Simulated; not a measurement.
# Sr2PdO4, LDA with spin-orbit coupling: a self-consistent calculation at fixed positions

Program: an electronic-structure code (development build), plane waves with its own PAW datasets. The cell is a known structure type with other elements put in, then strained and with its atoms displaced. It was generated, and needn't be a real material.

## Input

Lengths are in Å, energies in eV and positions fractional. Keys for the starting density, mixing and convergence are left out.

```yaml
crystal:
  lattice:
    - [-0.016385, 4.062043, 0.012494]
    - [3.914254, -0.016385, -0.004404]
    - [1.95616, 2.002331, -6.108174]
  atoms:
    - { symbol: Sr, position: [0.430156, 0.41682, 0.263592] }
    - { symbol: Sr, position: [0.708987, 0.643032, 0.706258] }
    - { symbol: Pd, position: [0.037729, 0.963421, 0.036888], spin: 1, spin_axis: [0.29114, 0.29801, -0.90908] }
    - { symbol: O, position: [0.510433, 0.015847, 0.983795] }
    - { symbol: O, position: [0.03891, 0.46665, 0.965771] }
    - { symbol: O, position: [0.118192, 0.098555, 0.692305] }
    - { symbol: O, position: [0.843765, 0.819739, 0.364919] }
kpoints:
  mp_grid: { grid: [5, 5, 3], shift: [0.5, 0.5, 0.5] }
magnetization:
  noncollinear: true
  spin_orbit: true
scf:
  occupations: { method: fermi_dirac }
hamiltonian:
  pseudopotentials: { kind: paw_fr }
  xc: lda
basis:
  ecutwfc: 420
```

## Result

- Free energy: -15959.3297 eV per cell, -2279.9042 eV per atom (its zero depends on the PAW datasets)
- Energy extrapolated to zero smearing: -15959.3173 eV per cell
- Valence electrons: 62
- k-points at the start of the run: 75
- Spin: spinor wavefunctions, with every site's spin moment under 0.01 μB

Electrons near each atom are the smooth valence density's integral over a sphere (radii in Å: Sr 1.40, Pd 1.40, O 0.95). The spheres may overlap, only waves up to 11 Å⁻¹ are summed, and the values aren't ionic charges.

| Atom | Electrons |
|---|---|
| Sr 1 | 8.10 |
| Sr 2 | 8.32 |
| Pd 3 | 18.00 |
| O 4 | 5.67 |
| O 5 | 5.64 |
| O 6 | 5.51 |
| O 7 | 5.63 |

Long-wave Fourier components of the smooth valence density, as its integral over the cell times exp(-iG·r), in electrons:

| h k l | d, Å | Re | Im |
|---|---|---|---|
| 0 0 1 | 6.112 | 17.9 | -0.94 |
| 1 0 0 | 3.862 | 12.5 | 0.10 |
| 1 0 1 | 3.847 | 7.84 | -4.02 |
| 0 1 1 | 3.730 | 11.0 | -1.32 |
| 0 1 0 | 3.725 | 10.4 | 4.84 |
| 0 0 2 | 3.056 | 6.05 | -2.66 |
| 1 0 -1 | 2.886 | 9.00 | -7.65 |
| 1 0 2 | 2.868 | 7.47 | -6.83 |
| 1 -1 0 | 2.830 | 18.4 | -6.51 |
| 0 1 2 | 2.826 | 11.1 | -3.81 |
| 0 1 -1 | 2.820 | 8.28 | -1.38 |
| 1 1 1 | 2.807 | 17.2 | -5.77 |
| 1 -1 -1 | 2.574 | -3.82 | 1.09 |
| 1 -1 1 | 2.562 | -4.29 | -4.70 |

This state isn't known to be the ground state.
